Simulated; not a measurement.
# WBr2, r2SCAN: a self-consistent calculation at fixed positions

Program: an electronic-structure code (development build), plane waves with its own PAW datasets. The system is an isolated atom, molecule or cluster in a periodic box.

## Input

Lengths are in Å, energies in eV and positions fractional. Keys for the starting density, mixing and convergence are left out.

```yaml
crystal:
  lattice:
    - [11.807285, 0.0, 0.0]
    - [0.0, 11.924719, 0.0]
    - [0.0, 0.0, 10.13248]
  atoms:
    - { symbol: W, position: [0.501093112, 0.503686905, 0.49612455], spin: 1 }
    - { symbol: Br, position: [0.342412139, 0.339040087, 0.60099028] }
    - { symbol: Br, position: [0.657587861, 0.660959913, 0.39900972] }
kpoints:
  mp_grid: { grid: [1, 1, 1], shift: [0.0, 0.0, 0.0] }
magnetization:
  spin_polarized: true
scf:
  occupations: { method: cold, width: 0.1766 }
hamiltonian:
  pseudopotentials: { kind: paw }
  xc: r2scan
basis:
  ecutwfc: 500
```

## Result

- Free energy: -15978.3012 eV per cell, -5326.1004 eV per atom (its zero depends on the PAW datasets)
- Energy extrapolated to zero smearing: -15978.3056 eV per cell
- Valence electrons: 28
- k-points at the start of the run: 1
- Spin: collinear
- Total spin moment of the cell: about 4.0 μB

Electrons near each atom are the smooth valence density's integral over a sphere (radii in Å: W 1.40, Br 1.40). The spheres may overlap, only waves up to 11 Å⁻¹ are summed, and the values aren't ionic charges. The spin moments are the program's own, from other spheres that don't overlap.

| Atom | Electrons | Spin moment, μB |
|---|---|---|
| W 1 | 11.74 | 2.93 |
| Br 2 | 5.95 | -0.12 |
| Br 3 | 5.96 | -0.10 |

Long-wave Fourier components of the smooth valence density, as its integral over the cell times exp(-iG·r), in electrons:

| h k l | d, Å | Re | Im |
|---|---|---|---|
| 0 1 0 | 11.925 | -20.2 | 0.28 |
| 1 0 0 | 11.807 | -20.4 | 0.07 |
| 0 0 1 | 10.133 | -23.4 | -0.29 |
| 1 1 0 | 8.390 | 6.99 | -0.35 |
| 1 -1 0 | 8.390 | 25.2 | 0.20 |
| 0 1 1 | 7.721 | 23.8 | 0.02 |
| 0 1 -1 | 7.721 | 11.2 | -0.56 |
| 1 0 1 | 7.689 | 23.8 | 0.22 |
| 1 0 -1 | 7.689 | 11.5 | -0.36 |
| 1 1 1 | 6.462 | -14.0 | 0.05 |
| 1 1 -1 | 6.462 | -1.17 | 0.62 |
| 1 -1 1 | 6.462 | -21.0 | -0.46 |
| 1 -1 -1 | 6.462 | -21.3 | 0.09 |
| 0 2 0 | 5.962 | 6.41 | -0.51 |

This state isn't known to be the ground state.
